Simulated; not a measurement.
# Cu2Na2Te2, ωPBEh: a self-consistent calculation at fixed positions

Program: an electronic-structure code (development build), plane waves with its own PAW datasets. The cell is strained, with displaced atoms. It was generated, and needn't be a real material.

## Input

Lengths are in Å, energies in eV and positions fractional. Keys for the starting density, mixing and convergence are left out.

```yaml
crystal:
  lattice:
    - [4.543658, 0.11176, -0.068294]
    - [0.11176, 4.453571, 0.057083]
    - [-0.11086, 0.092663, 7.150933]
  atoms:
    - { symbol: Cu, position: [0.786534, 0.276426, 0.455148] }
    - { symbol: Cu, position: [0.22515, 0.772418, 0.50252] }
    - { symbol: Na, position: [0.291098, 0.272393, 0.163043] }
    - { symbol: Na, position: [0.769988, 0.725701, 0.821697] }
    - { symbol: Te, position: [0.269522, 0.218023, 0.697255] }
    - { symbol: Te, position: [0.744931, 0.72156, 0.286761] }
kpoints:
  mp_grid: { grid: [2, 2, 2], shift: [0, 0, 0] }
magnetization:
  spin_polarized: false
scf:
  occupations: { method: fermi_dirac }
hamiltonian:
  pseudopotentials: { kind: paw }
  xc: wpbeh
basis:
  ecutwfc: 420
```

## Result

The hybrid ran on the mesh above. Its free energy and density were then corrected to a 4×4×3 mesh, by adding the change that a PBE run showed between the two meshes.

- Free energy: -30188.1792 eV per cell, -5031.3632 eV per atom (its zero depends on the PAW datasets)
- Valence electrons: 88
- k-points at the start of the run: 8
- Spin: not polarised

Electrons near each atom are the smooth valence density's integral over a sphere (radii in Å: Cu 1.40, Na 1.40, Te 1.40). The spheres may overlap, only waves up to 11 Å⁻¹ are summed, and the values aren't ionic charges.

| Atom | Electrons |
|---|---|
| Cu 1 | 18.60 |
| Cu 2 | 18.49 |
| Na 3 | 8.23 |
| Na 4 | 8.21 |
| Te 5 | 14.22 |
| Te 6 | 14.29 |

Long-wave Fourier components of the smooth valence density, as the integral over the cell of the density times exp(-iG·r), in electrons:

| h k l | d, Å | Re | Im |
|---|---|---|---|
| 0 0 1 | 7.146 | -35.4 | -4.73 |
| 1 0 0 | 4.538 | 3.50 | 0.03 |
| 0 1 0 | 4.448 | -2.34 | 0.10 |
| 1 0 -1 | 3.887 | -20.0 | 0.96 |
| 0 1 1 | 3.823 | 3.19 | 4.54 |
| 1 0 1 | 3.777 | 7.67 | 1.87 |
| 0 1 -1 | 3.732 | -4.89 | -4.94 |
| 0 0 2 | 3.573 | 2.93 | 5.31 |
| 1 1 0 | 3.260 | -4.00 | -6.07 |
| 1 -1 0 | 3.100 | 2.87 | -10.6 |
| 1 1 -1 | 2.969 | -28.0 | 11.3 |
| 1 1 1 | 2.962 | -28.8 | 2.95 |
| 1 -1 -1 | 2.886 | 26.1 | 0.15 |
| 1 0 -2 | 2.851 | 34.3 | -8.82 |

This state isn't known to be the ground state.
